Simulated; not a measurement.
# O12Cu6Lu2Ba3, r2SCAN +U: a self-consistent calculation at fixed positions

Program: an electronic-structure code (development build), plane waves with its own PAW datasets. The cell is a crystal's, with a point defect. It was generated, and needn't be a real material.

## Input

Lengths are in Å, energies in eV and positions fractional. Keys for the starting density, mixing and convergence are left out.

```yaml
crystal:
  lattice:
    - [7.631265, -0.032416, -0.011129]
    - [-0.016208, 3.882903, -0.004211]
    - [3.798474, -0.029193, 11.837904]
  atoms:
    - { symbol: O, position: [0.413123, 0.00197, 0.168282] }
    - { symbol: O, position: [0.938327, 0.980441, 0.149831] }
    - { symbol: O, position: [0.071978, 0.019923, 0.853384] }
    - { symbol: O, position: [0.565224, 0.9836, 0.849485] }
    - { symbol: Cu, position: [0.340868, 0.0045, 0.347212], spin: 1.0 }
    - { symbol: Cu, position: [0.81495, 0.000721, 0.375826], spin: 1.0 }
    - { symbol: Cu, position: [0.199761, 0.015254, 0.631602], spin: 1.0 }
    - { symbol: Cu, position: [0.677879, 0.992533, 0.626116], spin: 1.0 }
    - { symbol: Lu, position: [0.003118, 0.45585, 0.496104] }
    - { symbol: Lu, position: [0.510192, 0.478947, 0.511788] }
    - { symbol: Ba, position: [0.149276, 0.479327, 0.191867] }
    - { symbol: Ba, position: [0.340086, 0.471016, 0.79291] }
    - { symbol: Ba, position: [0.862673, 0.492392, 0.800743] }
    - { symbol: Cu, position: [0.996784, 0.990729, 0.994983], spin: 1.0 }
    - { symbol: Cu, position: [0.513334, 0.028715, 0.009207], spin: 1.0 }
    - { symbol: O, position: [0.28667, 0.525923, 0.402258] }
    - { symbol: O, position: [0.826501, 0.487147, 0.383287] }
    - { symbol: O, position: [0.071297, 0.023688, 0.379591] }
    - { symbol: O, position: [0.568624, 0.97291, 0.388881] }
    - { symbol: O, position: [0.176428, 0.501893, 0.604303] }
    - { symbol: O, position: [0.682995, 0.527075, 0.616894] }
    - { symbol: O, position: [0.431075, 0.022579, 0.631664] }
    - { symbol: O, position: [0.930755, 0.030032, 0.617706] }
kpoints:
  mp_grid: { grid: [3, 5, 2], shift: [0.5, 0.5, 0.5] }
magnetization:
  spin_polarized: true
scf:
  occupations: { method: fermi_dirac, width: 0.1136 }
hamiltonian:
  pseudopotentials: { kind: paw }
  xc: r2scan
  hubbard:
    projectors: all-electron-ortho-atomic
    sites: [{ species: Cu, l: d, u_eff: 6.24 }]
basis:
  ecutwfc: 500
```

## Result

- Free energy: -93993.2809 eV per cell, -4086.6644 eV per atom (its zero depends on the PAW datasets)
- Energy extrapolated to zero smearing: -93993.1850 eV per cell
- Valence electrons: 266
- k-points at the start of the run: 15
- Spin: collinear

Electrons near each atom are the smooth valence density's integral over a sphere (radii in Å: O 0.95, Cu 1.40, Lu 1.40, Ba 1.40). The spheres may overlap, only waves up to 11 Å⁻¹ are summed, and the values aren't ionic charges. The spin moments are the program's own, from other spheres that don't overlap.

| Atom | Electrons | Spin moment, μB |
|---|---|---|
| O 1 | 5.54 | 0.38 |
| O 2 | 5.50 | 0.52 |
| O 3 | 5.76 | 0.06 |
| O 4 | 5.58 | 0.07 |
| Cu 5 | 18.75 | 0.72 |
| Cu 6 | 19.21 | 0.60 |
| Cu 7 | 19.22 | 0.63 |
| Cu 8 | 19.42 | -0.66 |
| Lu 9 | 23.25 | 0.00 |
| Lu 10 | 22.96 | 0.00 |
| Ba 11 | 7.37 | 0.01 |
| Ba 12 | 7.42 | 0.00 |
| Ba 13 | 7.37 | 0.00 |
| Cu 14 | 19.47 | 0.13 |
| Cu 15 | 18.72 | 0.09 |
| O 16 | 5.70 | 0.07 |
| O 17 | 5.73 | 0.03 |
| O 18 | 5.73 | 0.01 |
| O 19 | 5.70 | 0.07 |
| O 20 | 5.76 | 0.15 |
| O 21 | 5.82 | -0.10 |
| O 22 | 5.86 | 0.01 |
| O 23 | 5.74 | -0.01 |

Long-wave Fourier components of the smooth valence density, as its integral over the cell times exp(-iG·r), in electrons:

| h k l | d, Å | Re | Im |
|---|---|---|---|
| 0 0 1 | 11.843 | -74.1 | 8.46 |
| 1 0 0 | 7.270 | 2.67 | -5.22 |
| 1 0 1 | 7.257 | -2.16 | -8.22 |
| 0 0 2 | 5.922 | 51.6 | -0.46 |
| 1 0 -1 | 5.495 | 8.51 | 0.66 |
| 1 0 2 | 5.479 | -4.43 | 19.3 |
| 1 0 -2 | 4.030 | 7.09 | 5.61 |
| 1 0 3 | 4.020 | -0.76 | -1.91 |
| 0 0 3 | 3.948 | 33.8 | 3.38 |
| 0 1 0 | 3.883 | 62.3 | -12.7 |
| 2 0 1 | 3.816 | 60.9 | -0.95 |
| 0 1 -1 | 3.692 | 33.3 | 13.4 |
| 0 1 1 | 3.687 | 36.9 | -0.62 |
| 2 0 0 | 3.635 | 37.4 | 1.94 |

This state isn't known to be the ground state.
